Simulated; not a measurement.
# Te2OsSc6, r2SCAN: a self-consistent calculation at fixed positions

Program: an electronic-structure code (development build), plane waves with its own PAW datasets. The cell is strained, with displaced atoms. It was generated, and needn't be a real material.

## Input

Lengths are in Å, energies in eV and positions fractional. Keys for the starting density, mixing and convergence are left out.

```yaml
crystal:
  lattice:
    - [7.49439, 0.013849, -0.026672]
    - [-3.735201, 6.47076, 0.044741]
    - [-0.013513, 0.018372, 3.811538]
  atoms:
    - { symbol: Te, position: [0.330375, 0.656722, 0.008983] }
    - { symbol: Te, position: [0.690502, 0.352169, 0.986401] }
    - { symbol: Os, position: [0.978808, 0.987951, 0.47382] }
    - { symbol: Sc, position: [0.617425, 0.007295, 0.536551] }
    - { symbol: Sc, position: [0.388508, 0.390417, 0.507702] }
    - { symbol: Sc, position: [0.02114, 0.623968, 0.497171] }
    - { symbol: Sc, position: [0.255254, 0.994342, 0.984147] }
    - { symbol: Sc, position: [0.729296, 0.762139, 0.982666] }
    - { symbol: Sc, position: [0.970053, 0.227016, 0.005509] }
kpoints:
  mp_grid: { grid: [3, 3, 5], shift: [0.0, 0.5, 0.0] }
magnetization:
  spin_polarized: false
scf:
  occupations: { method: fermi_dirac, width: 0.0525 }
  lower_state_search: "off"
hamiltonian:
  pseudopotentials: { kind: paw }
  xc: r2scan
basis:
  ecutwfc: 500
```

## Result

- Free energy: -38236.7214 eV per cell, -4248.5246 eV per atom (its zero depends on the PAW datasets)
- Energy extrapolated to zero smearing: -38236.6863 eV per cell
- Valence electrons: 114
- k-points at the start of the run: 23
- Spin: not polarised

Electrons near each atom are the smooth valence density's integral over a sphere (radii in Å: Te 1.40, Os 1.40, Sc 1.40). The spheres may overlap, only waves up to 11 Å⁻¹ are summed, and the values aren't ionic charges.

| Atom | Electrons |
|---|---|
| Te 1 | 14.44 |
| Te 2 | 14.39 |
| Os 3 | 15.04 |
| Sc 4 | 9.65 |
| Sc 5 | 9.52 |
| Sc 6 | 9.59 |
| Sc 7 | 9.63 |
| Sc 8 | 9.87 |
| Sc 9 | 9.86 |

Long-wave Fourier components of the smooth valence density, as the integral over the cell of the density times exp(-iG·r), in electrons:

| h k l | d, Å | Re | Im |
|---|---|---|---|
| 1 0 0 | 6.498 | 5.17 | 3.41 |
| 0 1 0 | 6.477 | 5.10 | 2.14 |
| 1 -1 0 | 6.476 | 3.22 | 3.79 |
| 0 0 1 | 3.811 | 11.3 | 1.72 |
| 1 1 0 | 3.748 | 19.1 | 3.83 |
| 2 -1 0 | 3.747 | 10.1 | -0.95 |
| 1 -2 0 | 3.736 | 16.3 | 2.24 |
| 1 -1 -1 | 3.301 | -11.3 | 3.05 |
| 0 1 1 | 3.299 | -9.11 | -0.08 |
| 1 0 -1 | 3.289 | -7.47 | 4.91 |
| 1 0 1 | 3.286 | -11.4 | -2.21 |
| 0 1 -1 | 3.271 | -10.4 | -0.53 |
| 1 -1 1 | 3.269 | -9.13 | -0.84 |
| 2 0 0 | 3.249 | -2.09 | 3.65 |

This state isn't known to be the ground state.
